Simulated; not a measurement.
# Ru2LiO6Ag3, r2SCAN: a self-consistent calculation at fixed positions

Program: an electronic-structure code (development build), plane waves with its own PAW datasets. The cell is disordered. It was generated, and needn't be a real material.

## Input

Lengths are in Å, energies in eV and positions fractional. Keys for the starting density, mixing and convergence are left out.

```yaml
crystal:
  lattice:
    - [5.865676, -0.897127, -0.647119]
    - [0.173987, 5.49744, -0.124617]
    - [-0.650966, 0.267642, 5.163485]
  atoms:
    - { symbol: Ru, position: [0.390201, 0.712301, 0.356693] }
    - { symbol: Ru, position: [0.567248, 0.610109, 0.908059] }
    - { symbol: Li, position: [0.547165, 0.08216, 0.047863] }
    - { symbol: O, position: [0.629608, 0.396067, 0.414952] }
    - { symbol: O, position: [0.32482, 0.355198, 0.11321] }
    - { symbol: O, position: [0.947932, 0.528173, 0.372809] }
    - { symbol: O, position: [0.327058, 0.121675, 0.354797] }
    - { symbol: O, position: [0.271963, 0.858938, 0.715542] }
    - { symbol: O, position: [0.47917, 0.257651, 0.655474] }
    - { symbol: Ag, position: [0.861819, 0.852264, 0.600635] }
    - { symbol: Ag, position: [0.978945, 0.381401, 0.802765] }
    - { symbol: Ag, position: [0.979808, 0.931166, 0.1296] }
kpoints:
  mp_grid: { grid: [3, 4, 4], shift: [0.5, 0.0, 0.5] }
magnetization:
  spin_polarized: false
scf:
  occupations: { method: cold, width: 0.0763 }
  lower_state_search: "off"
hamiltonian:
  pseudopotentials: { kind: paw }
  xc: r2scan
basis:
  ecutwfc: 500
```

## Result

- Free energy: -38186.2413 eV per cell, -3182.1868 eV per atom (its zero depends on the PAW datasets)
- Energy extrapolated to zero smearing: -38186.2429 eV per cell
- Valence electrons: 128
- k-points at the start of the run: 24
- Spin: not polarised

Electrons near each atom are the smooth valence density's integral over a sphere (radii in Å: Ru 1.40, Li 1.40, O 0.95, Ag 1.40). The spheres may overlap, only waves up to 11 Å⁻¹ are summed, and the values aren't ionic charges.

| Atom | Electrons |
|---|---|
| Ru 1 | 14.62 |
| Ru 2 | 14.66 |
| Li 3 | 2.80 |
| O 4 | 5.34 |
| O 5 | 5.44 |
| O 6 | 5.38 |
| O 7 | 5.40 |
| O 8 | 5.41 |
| O 9 | 5.37 |
| Ag 10 | 18.04 |
| Ag 11 | 17.87 |
| Ag 12 | 18.03 |

Long-wave Fourier components of the smooth valence density, as the integral over the cell of the density times exp(-iG·r), in electrons:

| h k l | d, Å | Re | Im |
|---|---|---|---|
| 1 0 0 | 5.760 | 8.98 | 4.59 |
| 0 1 0 | 5.464 | -4.52 | 17.9 |
| 0 0 1 | 5.062 | -3.30 | 4.77 |
| 1 0 -1 | 4.346 | 18.1 | -9.21 |
| 1 -1 0 | 4.211 | 20.4 | -2.14 |
| 1 1 0 | 3.756 | 8.29 | -2.25 |
| 0 1 -1 | 3.719 | -8.86 | 2.98 |
| 0 1 1 | 3.708 | 1.89 | -17.0 |
| 1 -1 -1 | 3.549 | 14.7 | 15.4 |
| 1 0 1 | 3.422 | -8.36 | 5.29 |
| 1 1 -1 | 3.271 | -3.11 | 4.95 |
| 1 -1 1 | 2.995 | 3.96 | 1.55 |
| 2 0 0 | 2.880 | 29.3 | 26.9 |
| 1 1 1 | 2.813 | 11.5 | -18.8 |

This state isn't known to be the ground state.
